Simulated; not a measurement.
# Ca4C6Li2B2, a composed functional: a self-consistent calculation at fixed positions

Program: an electronic-structure code (development build), plane waves with its own PAW datasets. The cell is a known structure type with other elements put in, at an estimated volume. It was generated, and needn't be a real material.

## Input

Lengths are in Å, energies in eV and positions fractional. Keys for the starting density, mixing and convergence are left out.

```yaml
crystal:
  lattice:
    - [6.79567, 0.0, 0.0]
    - [0.0, 6.79567, 0.0]
    - [0.0, 0.0, 3.736443]
  atoms:
    - { symbol: Ca, position: [0.18142, 0.68142, 0.5] }
    - { symbol: Ca, position: [0.31858, 0.18142, 0.5] }
    - { symbol: Ca, position: [0.81858, 0.31858, 0.5] }
    - { symbol: Ca, position: [0.68142, 0.81858, 0.5] }
    - { symbol: C, position: [0.63735, 0.13735, 0.0] }
    - { symbol: C, position: [0.86265, 0.63735, 0.0] }
    - { symbol: C, position: [0.36265, 0.86265, 0.0] }
    - { symbol: C, position: [0.13735, 0.36265, 0.0] }
    - { symbol: C, position: [0.0, 0.5, 0.0] }
    - { symbol: C, position: [0.5, 0.0, 0.0] }
    - { symbol: Li, position: [0.0, 0.0, 0.0] }
    - { symbol: Li, position: [0.5, 0.5, 0.0] }
    - { symbol: B, position: [0.0, 0.0, 0.5] }
    - { symbol: B, position: [0.5, 0.5, 0.5] }
kpoints:
  mp_grid: { grid: [3, 3, 5], shift: [0.5, 0.5, 0.0] }
magnetization:
  spin_polarized: false
scf:
  occupations: { method: fermi_dirac }
  lower_state_search: "off"
hamiltonian:
  pseudopotentials: { kind: paw }
  xc: { exchange: rpbe, correlation: lyp }
basis:
  ecutwfc: 420
```

## Result

- Free energy: -9521.0549 eV per cell, -680.0754 eV per atom (its zero depends on the PAW datasets)
- Energy extrapolated to zero smearing: -9520.9453 eV per cell
- Valence electrons: 76
- k-points at the start of the run: 9
- Spin: not polarised

Electrons near each atom are the smooth valence density's integral over a sphere (radii in Å: Ca 1.40, C 1.06, Li 1.40, B 1.15). The spheres may overlap, only waves up to 11 Å⁻¹ are summed, and the values aren't ionic charges.

| Atom | Electrons |
|---|---|
| Ca 1 | 8.72 |
| Ca 2 | 8.72 |
| Ca 3 | 8.72 |
| Ca 4 | 8.72 |
| C 5 | 4.13 |
| C 6 | 4.13 |
| C 7 | 4.13 |
| C 8 | 4.13 |
| C 9 | 4.80 |
| C 10 | 4.80 |
| Li 11 | 3.44 |
| Li 12 | 3.44 |
| B 13 | 2.64 |
| B 14 | 2.64 |

Long-wave Fourier components of the smooth valence density, as its integral over the cell times exp(-iG·r), in electrons:

| h k l | d, Å | Re | Im |
|---|---|---|---|
| 1 1 0 | 4.805 | -7.85 | 0.00 |
| 1 -1 0 | 4.805 | -7.85 | 0.00 |
| 0 0 1 | 3.736 | -9.05 | 0.00 |
| 0 2 0 | 3.398 | -5.58 | 0.00 |
| 2 0 0 | 3.398 | -5.58 | 0.00 |
| 1 2 0 | 3.039 | -8.37 | 0.00 |
| 1 -2 0 | 3.039 | 8.37 | 0.00 |
| 2 1 0 | 3.039 | 8.37 | 0.00 |
| 2 -1 0 | 3.039 | -8.37 | 0.00 |
| 1 1 1 | 2.950 | -3.82 | 0.00 |
| 1 1 -1 | 2.950 | -3.82 | 0.00 |
| 1 -1 1 | 2.950 | -3.82 | 0.00 |
| 1 -1 -1 | 2.950 | -3.82 | 0.00 |
| 0 2 1 | 2.514 | 16.4 | 0.00 |

This state isn't known to be the ground state.
